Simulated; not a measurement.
# Ni2Se2Tl, r2SCAN +U: a self-consistent calculation at fixed positions

Program: an electronic-structure code (development build), plane waves with its own PAW datasets. The cell is strained, with displaced atoms. It was generated, and needn't be a real material.

## Input

Lengths are in Å, energies in eV and positions fractional. Keys for the starting density, mixing and convergence are left out.

```yaml
crystal:
  lattice:
    - [0.039471, 3.882718, -0.044211]
    - [3.866626, 0.039471, 0.085816]
    - [1.804213, 2.037772, -6.778524]
  atoms:
    - { symbol: Ni, position: [0.747069, 0.24485, 0.505461], spin: 2.0 }
    - { symbol: Ni, position: [0.242547, 0.753772, 0.506373], spin: -2.0 }
    - { symbol: Se, position: [0.343823, 0.357547, 0.27736] }
    - { symbol: Se, position: [0.646823, 0.637047, 0.718496] }
    - { symbol: Tl, position: [0.994813, 0.99389, 0.003726] }
kpoints:
  mp_grid: { grid: [5, 5, 3], shift: [0.5, 0.5, 0.0] }
magnetization:
  spin_polarized: true
scf:
  occupations: { method: fermi_dirac }
hamiltonian:
  pseudopotentials: { kind: paw }
  xc: r2scan
  hubbard:
    projectors: all-electron-ortho-atomic
    sites:
      - { species: Ni, l: d, u_eff: 3.68 }
      - { species: Se, l: p, u_eff: 0.0 }
    v: [{ species: [Ni, Se], l: [d, p], v: 1.24, r_cut: 2.834 }]
basis:
  ecutwfc: 500
```

## Result

- Free energy: -34104.8415 eV per cell, -6820.9683 eV per atom (its zero depends on the PAW datasets)
- Energy extrapolated to zero smearing: -34104.8293 eV per cell
- Valence electrons: 81
- k-points at the start of the run: 38
- Spin: collinear
- Total spin moment of the cell: about 0.0 μB

Electrons near each atom are the smooth valence density's integral over a sphere (radii in Å: Ni 1.38, Se 1.40, Tl 1.40). The spheres may overlap, only waves up to 11 Å⁻¹ are summed, and the values aren't ionic charges. The spin moments are the program's own, from other spheres that don't overlap.

| Atom | Electrons | Spin moment, μB |
|---|---|---|
| Ni 1 | 17.57 | 1.09 |
| Ni 2 | 17.56 | -1.10 |
| Se 3 | 15.19 | 0.00 |
| Se 4 | 15.21 | 0.00 |
| Tl 5 | 11.16 | 0.00 |

Long-wave Fourier components of the smooth valence density, as the integral over the cell of the density times exp(-iG·r), in electrons:

| h k l | d, Å | Re | Im |
|---|---|---|---|
| 0 0 1 | 6.793 | -27.9 | 0.89 |
| 0 1 0 | 3.760 | -6.55 | 0.07 |
| 1 0 1 | 3.755 | -9.08 | -0.66 |
| 1 0 0 | 3.709 | -5.45 | -0.10 |
| 0 1 1 | 3.673 | -8.22 | -0.35 |
| 0 0 2 | 3.397 | 14.5 | -3.03 |
| 0 1 -1 | 3.006 | 25.3 | 0.48 |
| 1 0 2 | 2.982 | 25.2 | 0.90 |
| 1 0 -1 | 2.914 | 25.6 | 0.57 |
| 0 1 2 | 2.877 | 26.0 | 0.77 |
| 1 1 1 | 2.768 | 0.77 | 1.54 |
| 1 -1 0 | 2.710 | 0.65 | -0.44 |
| 1 1 0 | 2.577 | 25.9 | 1.11 |
| 1 -1 1 | 2.559 | 28.5 | -0.50 |

A later search on this cell and these settings reached a state 1.3 meV per atom lower, so the state above isn't the ground state.
